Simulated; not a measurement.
# Pt4Hg2Se6, a composed functional: a self-consistent calculation at fixed positions

Program: an electronic-structure code (development build), plane waves with its own PAW datasets. The cell is disordered. It was generated, and needn't be a real material.

## Input

Lengths are in Å, energies in eV and positions fractional. Keys for the starting density, mixing and convergence are left out.

```yaml
crystal:
  lattice:
    - [7.220694, -1.029884, -0.725631]
    - [0.645826, 6.303807, -0.700567]
    - [-0.506826, 0.252375, 6.860524]
  atoms:
    - { symbol: Pt, position: [0.098224, 0.667592, 0.982637] }
    - { symbol: Pt, position: [0.445158, 0.461102, 0.100645] }
    - { symbol: Pt, position: [0.710662, 0.312505, 0.43232] }
    - { symbol: Pt, position: [0.08454, 0.284817, 0.236339] }
    - { symbol: Hg, position: [0.978283, 0.205125, 0.783093] }
    - { symbol: Hg, position: [0.695715, 0.84393, 0.283995] }
    - { symbol: Se, position: [0.633483, 0.962526, 0.79456] }
    - { symbol: Se, position: [0.026283, 0.635337, 0.53614] }
    - { symbol: Se, position: [0.728961, 0.539733, 0.876674] }
    - { symbol: Se, position: [0.319582, 0.035067, 0.967039] }
    - { symbol: Se, position: [0.416035, 0.564688, 0.586084] }
    - { symbol: Se, position: [0.286172, 0.906515, 0.364238] }
kpoints:
  mp_grid: { grid: [3, 3, 3], shift: [0.5, 0.0, 0.0] }
magnetization:
  spin_polarized: false
scf:
  occupations: { method: fermi_dirac }
  lower_state_search: "off"
hamiltonian:
  pseudopotentials: { kind: paw }
  xc: { exchange: slater, correlation: lyp }
basis:
  ecutwfc: 420
```

## Result

- Free energy: -107442.9192 eV per cell, -8953.5766 eV per atom (its zero depends on the PAW datasets)
- Energy extrapolated to zero smearing: -107442.7559 eV per cell
- Valence electrons: 208
- k-points at the start of the run: 14
- Spin: not polarised

Electrons near each atom are the smooth valence density's integral over a sphere (radii in Å: Pt 1.40, Hg 1.40, Se 1.40). The spheres may overlap, only waves up to 11 Å⁻¹ are summed, and the values aren't ionic charges.

| Atom | Electrons |
|---|---|
| Pt 1 | 16.56 |
| Pt 2 | 16.54 |
| Pt 3 | 16.52 |
| Pt 4 | 16.48 |
| Hg 5 | 18.42 |
| Hg 6 | 18.38 |
| Se 7 | 14.59 |
| Se 8 | 14.55 |
| Se 9 | 14.63 |
| Se 10 | 14.62 |
| Se 11 | 14.56 |
| Se 12 | 14.54 |

Long-wave Fourier components of the smooth valence density, as the integral over the cell of the density times exp(-iG·r), in electrons:

| h k l | d, Å | Re | Im |
|---|---|---|---|
| 1 0 0 | 7.208 | 0.44 | 0.28 |
| 0 0 1 | 6.750 | 8.04 | -3.58 |
| 0 1 0 | 6.349 | -14.7 | 5.66 |
| 1 0 -1 | 5.437 | 12.6 | -20.6 |
| 1 -1 0 | 4.870 | -10.3 | 9.24 |
| 0 1 -1 | 4.840 | 2.88 | -2.21 |
| 1 1 0 | 4.665 | -1.03 | -16.7 |
| 1 0 1 | 4.538 | -13.3 | -3.82 |
| 0 1 1 | 4.436 | 5.49 | -6.26 |
| 1 1 -1 | 4.208 | -18.5 | -10.8 |
| 1 -1 -1 | 4.055 | 17.4 | 1.92 |
| 1 -1 1 | 3.851 | 13.2 | -17.8 |
| 2 0 0 | 3.604 | -2.52 | -19.9 |
| 1 1 1 | 3.550 | -14.5 | 1.80 |

This state isn't known to be the ground state.
